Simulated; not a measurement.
# S8RbMo5, a composed functional: a self-consistent calculation at fixed positions

Program: an electronic-structure code (development build), plane waves with its own PAW datasets. The cell is a known structure type with other elements put in, at an estimated volume. It was generated, and needn't be a real material.

## Input

Lengths are in Å, energies in eV and positions fractional. Keys for the starting density, mixing and convergence are left out.

```yaml
crystal:
  lattice:
    - [0.0, 3.55623994, 0.0]
    - [9.18678108, -1.77811947, 0.0]
    - [2.2683497, 0.0, -8.62192372]
  atoms:
    - { symbol: S, position: [0.2391, 0.4782, 0.8451] }
    - { symbol: S, position: [0.7609, 0.5218, 0.1549] }
    - { symbol: Rb, position: [0.5, 0.0, 0.5] }
    - { symbol: S, position: [0.1695, 0.339, 0.5131] }
    - { symbol: S, position: [0.8305, 0.661, 0.4869] }
    - { symbol: S, position: [0.0869, 0.1738, 0.1724] }
    - { symbol: S, position: [0.9131, 0.8262, 0.8276] }
    - { symbol: S, position: [0.5752, 0.1504, 0.8438] }
    - { symbol: S, position: [0.4248, 0.8496, 0.1562] }
    - { symbol: Mo, position: [0.2949, 0.5898, 0.3354] }
    - { symbol: Mo, position: [0.7051, 0.4102, 0.6646] }
    - { symbol: Mo, position: [0.3422, 0.6844, 0.9823] }
    - { symbol: Mo, position: [0.6578, 0.3156, 0.0177] }
    - { symbol: Mo, position: [0.0, 0.0, 0.0] }
kpoints:
  mp_grid: { grid: [5, 2, 2], shift: [0.5, 0.0, 0.0] }
magnetization:
  spin_polarized: false
scf:
  occupations: { method: cold, width: 0.0716 }
  lower_state_search: "off"
hamiltonian:
  pseudopotentials: { kind: paw }
  xc: { exchange: r2scan, correlation: pbe }
basis:
  ecutwfc: 500
```

## Result

- Free energy: -35369.6236 eV per cell, -2526.4017 eV per atom (its zero depends on the PAW datasets)
- Energy extrapolated to zero smearing: -35369.6221 eV per cell
- Valence electrons: 127
- k-points at the start of the run: 12
- Spin: not polarised

Electrons near each atom are the smooth valence density's integral over a sphere (radii in Å: S 1.32, Rb 1.40, Mo 1.40). The spheres may overlap, only waves up to 11 Å⁻¹ are summed, and the values aren't ionic charges.

| Atom | Electrons |
|---|---|
| S 1 | 5.56 |
| S 2 | 5.56 |
| Rb 3 | 7.47 |
| S 4 | 5.53 |
| S 5 | 5.53 |
| S 6 | 5.53 |
| S 7 | 5.53 |
| S 8 | 5.61 |
| S 9 | 5.61 |
| Mo 10 | 12.61 |
| Mo 11 | 12.61 |
| Mo 12 | 12.63 |
| Mo 13 | 12.63 |
| Mo 14 | 12.63 |

Long-wave Fourier components of the smooth valence density, as its integral over the cell times exp(-iG·r), in electrons:

| h k l | d, Å | Re | Im |
|---|---|---|---|
| 0 1 0 | 8.884 | -16.4 | 0.00 |
| 0 0 1 | 8.622 | 23.7 | 0.00 |
| 0 1 1 | 7.165 | 20.6 | 0.00 |
| 0 1 -1 | 5.525 | 1.52 | 0.00 |
| 0 2 0 | 4.442 | 7.87 | 0.00 |
| 0 2 1 | 4.435 | -25.9 | 0.00 |
| 0 1 2 | 4.336 | -2.64 | 0.00 |
| 0 0 2 | 4.311 | 23.4 | 0.00 |
| 0 2 -1 | 3.594 | 5.59 | 0.00 |
| 0 2 2 | 3.583 | 13.9 | 0.00 |
| 0 1 -2 | 3.541 | 21.7 | 0.00 |
| 1 -1 0 | 3.487 | -7.18 | 0.00 |
| 1 0 0 | 3.487 | -7.18 | 0.00 |
| 1 0 1 | 3.290 | -8.96 | 0.00 |

This state isn't known to be the ground state.
